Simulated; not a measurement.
# Ni2P2Y, BLYP: a self-consistent calculation at fixed positions

Program: an electronic-structure code (development build), plane waves with its own PAW datasets. The cell is a known structure type with other elements put in, then strained and with its atoms displaced. It was generated, and needn't be a real material.

## Input

Lengths are in Å, energies in eV and positions fractional. Keys for the starting density, mixing and convergence are left out.

```yaml
crystal:
  lattice:
    - [-0.034741, 3.890226, 0.063794]
    - [3.884501, -0.034741, 0.018365]
    - [1.902518, 1.850065, -4.675466]
  atoms:
    - { symbol: Ni, position: [0.748312, 0.267392, 0.505771], spin: 2.0 }
    - { symbol: Ni, position: [0.271323, 0.750678, 0.479096], spin: 2.0 }
    - { symbol: P, position: [0.373915, 0.401998, 0.22962] }
    - { symbol: P, position: [0.647906, 0.577723, 0.773333] }
    - { symbol: "Y", position: [0.014912, 0.981502, 0.981552] }
kpoints:
  mp_grid: { grid: [5, 5, 4], shift: [0.0, 0.5, 0.0] }
magnetization:
  spin_polarized: true
scf:
  occupations: { method: fermi_dirac }
hamiltonian:
  pseudopotentials: { kind: paw }
  xc: blyp
basis:
  ecutwfc: 420
```

## Result

- Free energy: -17081.0505 eV per cell, -3416.2101 eV per atom (its zero depends on the PAW datasets)
- Energy extrapolated to zero smearing: -17081.0179 eV per cell
- Valence electrons: 57
- k-points at the start of the run: 51
- Spin: collinear, with every site's spin moment under 0.01 μB

Electrons near each atom are the smooth valence density's integral over a sphere (radii in Å: Ni 1.38, P 1.39, Y 1.40). The spheres may overlap, only waves up to 11 Å⁻¹ are summed, and the values aren't ionic charges.

| Atom | Electrons |
|---|---|
| Ni 1 | 18.12 |
| Ni 2 | 18.08 |
| P 3 | 5.15 |
| P 4 | 5.19 |
| Y 5 | 9.02 |

Long-wave Fourier components of the smooth valence density, as its integral over the cell times exp(-iG·r), in electrons:

| h k l | d, Å | Re | Im |
|---|---|---|---|
| 0 0 1 | 4.715 | -23.1 | -0.61 |
| 1 0 0 | 3.637 | 0.98 | -0.24 |
| 0 1 0 | 3.604 | 0.53 | 0.58 |
| 0 1 1 | 3.579 | 7.06 | 1.26 |
| 1 0 1 | 3.554 | 1.84 | 0.47 |
| 1 -1 0 | 2.773 | -18.6 | -1.27 |
| 1 1 1 | 2.723 | -18.5 | 2.46 |
| 1 0 -1 | 2.485 | 9.34 | -1.36 |
| 0 1 -1 | 2.455 | 4.07 | 0.14 |
| 0 1 2 | 2.432 | -0.24 | 1.21 |
| 1 -1 -1 | 2.408 | 27.0 | -2.45 |
| 1 0 2 | 2.406 | 6.95 | 0.55 |
| 1 1 0 | 2.389 | 28.0 | -2.76 |
| 1 -1 1 | 2.373 | 28.5 | 0.56 |

This state isn't known to be the ground state.
